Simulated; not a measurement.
# FeIn2Au4, r2SCAN: a self-consistent calculation at fixed positions

Program: an electronic-structure code (development build), plane waves with its own PAW datasets. The cell is a known structure type with other elements put in, at an estimated volume. It was generated, and needn't be a real material.

## Input

Lengths are in Å, energies in eV and positions fractional. Keys for the starting density, mixing and convergence are left out.

```yaml
crystal:
  lattice:
    - [0.0, 5.328394, 0.0]
    - [5.328394, 0.0, 0.0]
    - [2.664197, 2.664197, -5.32453]
  atoms:
    - { symbol: Fe, position: [0.0, 0.0, 0.0] }
    - { symbol: In, position: [0.5, 0.5, 0.0] }
    - { symbol: In, position: [0.75, 0.25, 0.5] }
    - { symbol: Au, position: [0.37, 0.39, 0.74] }
    - { symbol: Au, position: [0.61, 0.11, 0.26] }
    - { symbol: Au, position: [0.89, 0.87, 0.74] }
    - { symbol: Au, position: [0.13, 0.63, 0.26] }
kpoints:
  mp_grid: { grid: [4, 4, 4], shift: [0.0, 0.0, 0.0] }
magnetization:
  spin_polarized: false
scf:
  occupations: { method: gaussian, width: 0.0671 }
  lower_state_search: "off"
hamiltonian:
  pseudopotentials: { kind: paw }
  xc: r2scan
basis:
  ecutwfc: 500
```

## Result

- Free energy: -68354.0063 eV per cell, -9764.8580 eV per atom (its zero depends on the PAW datasets)
- Energy extrapolated to zero smearing: -68354.0004 eV per cell
- Valence electrons: 118
- k-points at the start of the run: 14
- Spin: not polarised

Electrons near each atom are the smooth valence density's integral over a sphere (radii in Å: Fe 1.40, In 1.40, Au 1.40). The spheres may overlap, only waves up to 11 Å⁻¹ are summed, and the values aren't ionic charges.

| Atom | Electrons |
|---|---|
| Fe 1 | 16.02 |
| In 2 | 12.31 |
| In 3 | 12.30 |
| Au 4 | 18.20 |
| Au 5 | 18.20 |
| Au 6 | 18.20 |
| Au 7 | 18.20 |

Long-wave Fourier components of the smooth valence density, as its integral over the cell times exp(-iG·r), in electrons:

| h k l | d, Å | Re | Im |
|---|---|---|---|
| 0 0 1 | 5.324 | 10.2 | 0.00 |
| 0 1 0 | 4.765 | 3.66 | -7.35 |
| 0 1 1 | 4.765 | 3.66 | 7.35 |
| 1 0 0 | 4.765 | 3.66 | 7.35 |
| 1 0 1 | 4.765 | 3.66 | -7.35 |
| 1 1 1 | 3.768 | 12.6 | 0.00 |
| 1 -1 0 | 3.768 | 12.6 | 0.00 |
| 1 1 0 | 3.076 | 27.0 | 47.6 |
| 1 1 2 | 3.076 | 27.0 | -47.6 |
| 1 -1 1 | 3.076 | 27.0 | 47.6 |
| 1 -1 -1 | 3.076 | 27.0 | -47.6 |
| 0 1 2 | 2.954 | 3.91 | -9.21 |
| 0 1 -1 | 2.954 | 3.91 | 9.21 |
| 1 0 2 | 2.954 | 3.91 | 9.21 |

This state isn't known to be the ground state.
